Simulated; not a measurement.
# SrFeN2, a composed functional: a self-consistent calculation at fixed positions

Program: an electronic-structure code (development build), plane waves with its own PAW datasets. The cell is a known structure type with other elements put in, at an estimated volume. It was generated, and needn't be a real material.

## Input

Lengths are in Å, energies in eV and positions fractional. Keys for the starting density, mixing and convergence are left out.

```yaml
crystal:
  lattice:
    - [4.07441608, 0.0, 0.0]
    - [0.0, 4.07441608, 0.0]
    - [0.0, 0.0, 3.5473753]
  atoms:
    - { symbol: Sr, position: [0.5, 0.5, 0.5], spin: 0.0 }
    - { symbol: Fe, position: [0.0, 0.0, 0.0], spin: 4.0 }
    - { symbol: "N", position: [0.5, 0.0, 0.0], spin: 0.0 }
    - { symbol: "N", position: [0.0, 0.5, 0.0], spin: 0.0 }
kpoints:
  mp_grid: { grid: [3, 3, 3], shift: [0, 0, 0] }
magnetization:
  spin_polarized: true
scf:
  occupations: { method: fermi_dirac }
hamiltonian:
  pseudopotentials: { kind: paw }
  xc:
    exchange: pbe
    correlation: pbe
    exx: { coeff: 0.25, omega: 0.178 }
basis:
  ecutwfc: 420
```

## Result

The hybrid ran on the mesh above. Its free energy and density were then corrected to a 5×5×5 mesh, by adding the change that a PBE run showed between the two meshes.

- Free energy: -8793.5405 eV per cell, -2198.3851 eV per atom (its zero depends on the PAW datasets)
- Valence electrons: 36
- k-points at the start of the run: 6
- Spin: collinear
- Total spin moment of the cell: about 5.2 μB

Electrons near each atom are the smooth valence density's integral over a sphere (radii in Å: Sr 1.40, Fe 1.40, N 1.02). The spheres may overlap, only waves up to 11 Å⁻¹ are summed, and the values aren't ionic charges. The spin moments are the program's own, from other spheres that don't overlap.

| Atom | Electrons | Spin moment, μB |
|---|---|---|
| Sr 1 | 8.13 | 0.01 |
| Fe 2 | 15.62 | 3.48 |
| N 3 | 4.71 | 0.59 |
| N 4 | 4.71 | 0.59 |

Long-wave Fourier components of the smooth valence density, as its integral over the cell times exp(-iG·r), in electrons:

| h k l | d, Å | Re | Im |
|---|---|---|---|
| 0 1 0 | 4.074 | 6.59 | 0.00 |
| 1 0 0 | 4.074 | 6.59 | 0.00 |
| 0 0 1 | 3.547 | 14.4 | 0.00 |
| 1 1 0 | 2.881 | 8.64 | 0.00 |
| 1 -1 0 | 2.881 | 8.64 | 0.00 |
| 0 1 1 | 2.675 | 14.5 | 0.00 |
| 0 1 -1 | 2.675 | 14.5 | 0.00 |
| 1 0 1 | 2.675 | 14.5 | 0.00 |
| 1 0 -1 | 2.675 | 14.5 | 0.00 |
| 1 1 1 | 2.236 | 1.42 | 0.00 |
| 1 1 -1 | 2.236 | 1.42 | 0.00 |
| 1 -1 1 | 2.236 | 1.42 | 0.00 |
| 1 -1 -1 | 2.236 | 1.42 | 0.00 |
| 0 2 0 | 2.037 | 15.1 | 0.00 |

This state isn't known to be the ground state.
